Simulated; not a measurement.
# Cl8Tl2PdHg2, PBEsol +U: a self-consistent calculation at fixed positions

Program: an electronic-structure code (development build), plane waves with its own PAW datasets. The cell is strained, with displaced atoms. It was generated, and needn't be a real material.

## Input

Lengths are in Å, energies in eV and positions fractional. Keys for the starting density, mixing and convergence are left out.

```yaml
crystal:
  lattice:
    - [5.707749, 3.27915, 0.042849]
    - [5.760826, -3.368752, 0.022772]
    - [3.204631, -0.052913, -9.412654]
  atoms:
    - { symbol: Cl, position: [0.916242, 0.912939, 0.693601] }
    - { symbol: Cl, position: [0.077741, 0.088977, 0.306276] }
    - { symbol: Tl, position: [0.396607, 0.402778, 0.833329] }
    - { symbol: Tl, position: [0.603674, 0.605831, 0.166906] }
    - { symbol: Pd, position: [0.998815, 0.002604, 0.999903] }
    - { symbol: Cl, position: [0.349189, 0.352652, 0.49745] }
    - { symbol: Cl, position: [0.660228, 0.641534, 0.505666] }
    - { symbol: Hg, position: [0.137272, 0.133293, 0.603511] }
    - { symbol: Hg, position: [0.866091, 0.866544, 0.399445] }
    - { symbol: Cl, position: [0.890664, 0.381101, 0.863755] }
    - { symbol: Cl, position: [0.630203, 0.104788, 0.129497] }
    - { symbol: Cl, position: [0.107036, 0.623375, 0.128064] }
    - { symbol: Cl, position: [0.37984, 0.888673, 0.870912] }
kpoints:
  mp_grid: { grid: [3, 3, 2], shift: [0.5, 0.0, 0.5] }
magnetization:
  spin_polarized: false
scf:
  occupations: { method: cold, width: 0.1674 }
  lower_state_search: "off"
hamiltonian:
  pseudopotentials: { kind: paw }
  xc: pbesol
  hubbard: { projectors: atomic, sites: [{ species: Pd, l: d, u_eff: 3.82 }] }
basis:
  ecutwfc: 420
```

## Result

- Free energy: -65328.5665 eV per cell, -5025.2743 eV per atom (its zero depends on the PAW datasets)
- Energy extrapolated to zero smearing: -65328.5665 eV per cell
- Valence electrons: 140
- k-points at the start of the run: 9
- Spin: not polarised

Electrons near each atom are the smooth valence density's integral over a sphere (radii in Å: Cl 1.28, Tl 1.40, Pd 1.40, Hg 1.40). The spheres may overlap, only waves up to 11 Å⁻¹ are summed, and the values aren't ionic charges.

| Atom | Electrons |
|---|---|
| Cl 1 | 6.14 |
| Cl 2 | 6.16 |
| Tl 3 | 11.09 |
| Tl 4 | 11.09 |
| Pd 5 | 17.42 |
| Cl 6 | 6.16 |
| Cl 7 | 6.16 |
| Hg 8 | 18.48 |
| Hg 9 | 18.50 |
| Cl 10 | 6.16 |
| Cl 11 | 6.20 |
| Cl 12 | 6.17 |
| Cl 13 | 6.18 |

Eigenvalues of the Hubbard occupation matrices (for one spin):

- Pd 5 4d: 0.71 0.98 0.99 0.99 1.00

Long-wave Fourier components of the smooth valence density, as its integral over the cell times exp(-iG·r), in electrons:

| h k l | d, Å | Re | Im |
|---|---|---|---|
| 0 0 1 | 9.431 | -0.91 | 0.63 |
| 0 1 0 | 5.705 | 25.2 | 0.32 |
| 1 0 0 | 5.639 | 26.0 | 0.59 |
| 1 1 1 | 5.530 | 32.0 | -0.36 |
| 1 1 0 | 5.439 | 16.6 | -0.12 |
| 0 1 1 | 5.300 | 13.6 | -0.15 |
| 1 0 1 | 5.220 | 13.9 | -0.22 |
| 0 0 2 | 4.715 | 15.3 | -0.39 |
| 0 1 -1 | 4.548 | -25.4 | 0.71 |
| 1 0 -1 | 4.533 | -26.5 | 0.18 |
| 1 1 2 | 4.300 | -15.8 | 1.73 |
| 1 1 -1 | 4.174 | 9.80 | -0.18 |
| 0 1 2 | 3.985 | 6.79 | -0.21 |
| 1 0 2 | 3.939 | 6.33 | 0.09 |

This state isn't known to be the ground state.
